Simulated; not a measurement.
# ZnHf, PBEsol: a self-consistent calculation at fixed positions

Program: an electronic-structure code (development build), plane waves with its own PAW datasets. The cell is a known structure type with other elements put in, then strained and with its atoms displaced. It was generated, and needn't be a real material.

## Input

Lengths are in Å, energies in eV and positions fractional. Keys for the starting density, mixing and convergence are left out.

```yaml
crystal:
  lattice:
    - [3.354679, -0.047808, -0.083213]
    - [-0.047808, 3.312674, -0.02505]
    - [-0.083213, -0.02505, 3.416007]
  atoms:
    - { symbol: Zn, position: [0.482022, 0.482458, 0.445838] }
    - { symbol: Hf, position: [0.002002, 0.984521, 0.005452] }
kpoints:
  mp_grid: { grid: [5, 5, 5], shift: [0.5, 0.0, 0.0] }
magnetization:
  spin_polarized: false
scf:
  occupations: { method: cold, width: 0.1194 }
  lower_state_search: "off"
hamiltonian:
  pseudopotentials: { kind: paw }
  xc: pbesol
basis:
  ecutwfc: 420
```

## Result

- Free energy: -18879.1311 eV per cell, -9439.5655 eV per atom (its zero depends on the PAW datasets)
- Energy extrapolated to zero smearing: -18879.1314 eV per cell
- Valence electrons: 38
- k-points at the start of the run: 63
- Spin: not polarised

Electrons near each atom are the smooth valence density's integral over a sphere (radii in Å: Zn 1.40, Hf 1.40). The spheres may overlap, only waves up to 11 Å⁻¹ are summed, and the values aren't ionic charges.

| Atom | Electrons |
|---|---|
| Zn 1 | 11.44 |
| Hf 2 | 23.89 |

Long-wave Fourier components of the smooth valence density, as its integral over the cell times exp(-iG·r), in electrons:

| h k l | d, Å | Re | Im |
|---|---|---|---|
| 0 0 1 | 3.413 | 10.2 | -3.71 |
| 1 0 0 | 3.351 | 9.65 | -1.27 |
| 0 1 0 | 3.311 | 9.48 | 0.81 |
| 1 0 -1 | 2.452 | 22.1 | -1.36 |
| 0 1 -1 | 2.396 | 21.5 | 0.23 |
| 1 -1 0 | 2.390 | 21.7 | -1.56 |
| 0 1 1 | 2.358 | 20.8 | 4.05 |
| 1 0 1 | 2.334 | 20.6 | 2.47 |
| 1 1 0 | 2.321 | 21.0 | 2.78 |
| 1 -1 -1 | 1.980 | 6.08 | 1.16 |
| 1 1 -1 | 1.961 | 5.64 | 2.13 |
| 1 -1 1 | 1.936 | 5.82 | -3.73 |
| 1 1 1 | 1.880 | 6.22 | -2.60 |
| 0 0 2 | 1.706 | 14.2 | 2.78 |

This state isn't known to be the ground state.
